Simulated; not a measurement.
# Ta2P2, r2SCAN: a self-consistent calculation at fixed positions

Program: an electronic-structure code (development build), plane waves with its own PAW datasets. The cell is strained, with displaced atoms. It was generated, and needn't be a real material.

## Input

Lengths are in Å, energies in eV and positions fractional. Keys for the starting density, mixing and convergence are left out.

```yaml
crystal:
  lattice:
    - [-0.00158, 3.253666, -0.004034]
    - [3.252572, -0.00158, -0.001491]
    - [1.628045, 1.632943, -5.56678]
  atoms:
    - { symbol: Ta, position: [0.019095, 0.989184, 0.995652] }
    - { symbol: Ta, position: [0.741351, 0.22919, 0.510054] }
    - { symbol: P, position: [0.506967, 0.481916, 0.008808] }
    - { symbol: P, position: [0.275386, 0.754937, 0.49683] }
kpoints:
  mp_grid: { grid: [6, 6, 3], shift: [0.5, 0.5, 0.5] }
magnetization:
  spin_polarized: false
scf:
  occupations: { method: fermi_dirac }
  lower_state_search: "off"
hamiltonian:
  pseudopotentials: { kind: paw }
  xc: r2scan
basis:
  ecutwfc: 500
```

## Result

- Free energy: -21406.4829 eV per cell, -5351.6207 eV per atom (its zero depends on the PAW datasets)
- Energy extrapolated to zero smearing: -21406.4418 eV per cell
- Valence electrons: 36
- k-points at the start of the run: 54
- Spin: not polarised

Electrons near each atom are the smooth valence density's integral over a sphere (radii in Å: Ta 1.40, P 1.39). The spheres may overlap, only waves up to 11 Å⁻¹ are summed, and the values aren't ionic charges.

| Atom | Electrons |
|---|---|
| Ta 1 | 11.78 |
| Ta 2 | 11.81 |
| P 3 | 5.48 |
| P 4 | 5.52 |

Long-wave Fourier components of the smooth valence density, as the integral over the cell of the density times exp(-iG·r), in electrons:

| h k l | d, Å | Re | Im |
|---|---|---|---|
| 0 0 1 | 5.564 | 0.01 | 0.68 |
| 1 0 1 | 3.125 | 5.22 | -5.47 |
| 0 1 1 | 3.123 | 4.43 | 5.51 |
| 0 1 0 | 3.121 | 5.96 | -4.67 |
| 1 0 0 | 3.121 | 4.20 | 4.24 |
| 0 0 2 | 2.782 | 15.1 | -0.54 |
| 1 0 2 | 2.449 | 4.14 | 3.78 |
| 0 1 2 | 2.447 | 3.94 | -3.34 |
| 0 1 -1 | 2.444 | 2.91 | 3.88 |
| 1 0 -1 | 2.443 | 4.68 | -4.66 |
| 1 -1 0 | 2.301 | -0.08 | -0.51 |
| 1 1 1 | 2.299 | 0.06 | -0.50 |
| 1 -1 1 | 2.127 | 8.67 | -1.33 |
| 1 1 2 | 2.127 | 8.72 | 0.12 |

This state isn't known to be the ground state.
